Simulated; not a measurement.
# Pt3ScSi, r2SCAN: a self-consistent calculation at fixed positions

Program: an electronic-structure code (development build), plane waves with its own PAW datasets. The cell is a known structure type with other elements put in, at an estimated volume. It was generated, and needn't be a real material.

## Input

Lengths are in Å, energies in eV and positions fractional. Keys for the starting density, mixing and convergence are left out.

```yaml
crystal:
  lattice:
    - [4.229641, 0.0, 0.0]
    - [0.0, 4.229641, 0.0]
    - [0.0, 0.0, 4.229641]
  atoms:
    - { symbol: Pt, position: [0.0, 0.5, 0.5] }
    - { symbol: Pt, position: [0.5, 0.0, 0.5] }
    - { symbol: Pt, position: [0.5, 0.5, 0.0] }
    - { symbol: Sc, position: [0.0, 0.0, 0.0] }
    - { symbol: Si, position: [0.5, 0.5, 0.5] }
kpoints:
  mp_grid: { grid: [4, 4, 4], shift: [0.0, 0.0, 0.0] }
magnetization:
  spin_polarized: false
scf:
  occupations: { method: fermi_dirac }
  lower_state_search: "off"
hamiltonian:
  pseudopotentials: { kind: paw }
  xc: r2scan
basis:
  ecutwfc: 500
```

## Result

- Free energy: -40390.4371 eV per cell, -8078.0874 eV per atom (its zero depends on the PAW datasets)
- Energy extrapolated to zero smearing: -40390.4020 eV per cell
- Valence electrons: 69
- k-points at the start of the run: 10
- Spin: not polarised

Electrons near each atom are the smooth valence density's integral over a sphere (radii in Å: Pt 1.40, Sc 1.40, Si 1.40). The spheres may overlap, only waves up to 11 Å⁻¹ are summed, and the values aren't ionic charges.

| Atom | Electrons |
|---|---|
| Pt 1 | 17.56 |
| Pt 2 | 17.56 |
| Pt 3 | 17.56 |
| Sc 4 | 9.38 |
| Si 5 | 6.67 |

Long-wave Fourier components of the smooth valence density, as its integral over the cell times exp(-iG·r), in electrons:

| h k l | d, Å | Re | Im |
|---|---|---|---|
| 0 0 1 | 4.230 | -8.05 | 0.00 |
| 0 1 0 | 4.230 | -8.05 | 0.00 |
| 1 0 0 | 4.230 | -8.05 | 0.00 |
| 0 1 1 | 2.991 | -3.62 | 0.00 |
| 0 1 -1 | 2.991 | -3.62 | 0.00 |
| 1 0 1 | 2.991 | -3.62 | 0.00 |
| 1 0 -1 | 2.991 | -3.62 | 0.00 |
| 1 1 0 | 2.991 | -3.62 | 0.00 |
| 1 -1 0 | 2.991 | -3.62 | 0.00 |
| 1 1 1 | 2.442 | 30.6 | 0.00 |
| 1 1 -1 | 2.442 | 30.6 | 0.00 |
| 1 -1 1 | 2.442 | 30.6 | 0.00 |
| 1 -1 -1 | 2.442 | 30.6 | 0.00 |
| 0 0 2 | 2.115 | 25.5 | 0.00 |

This state isn't known to be the ground state.
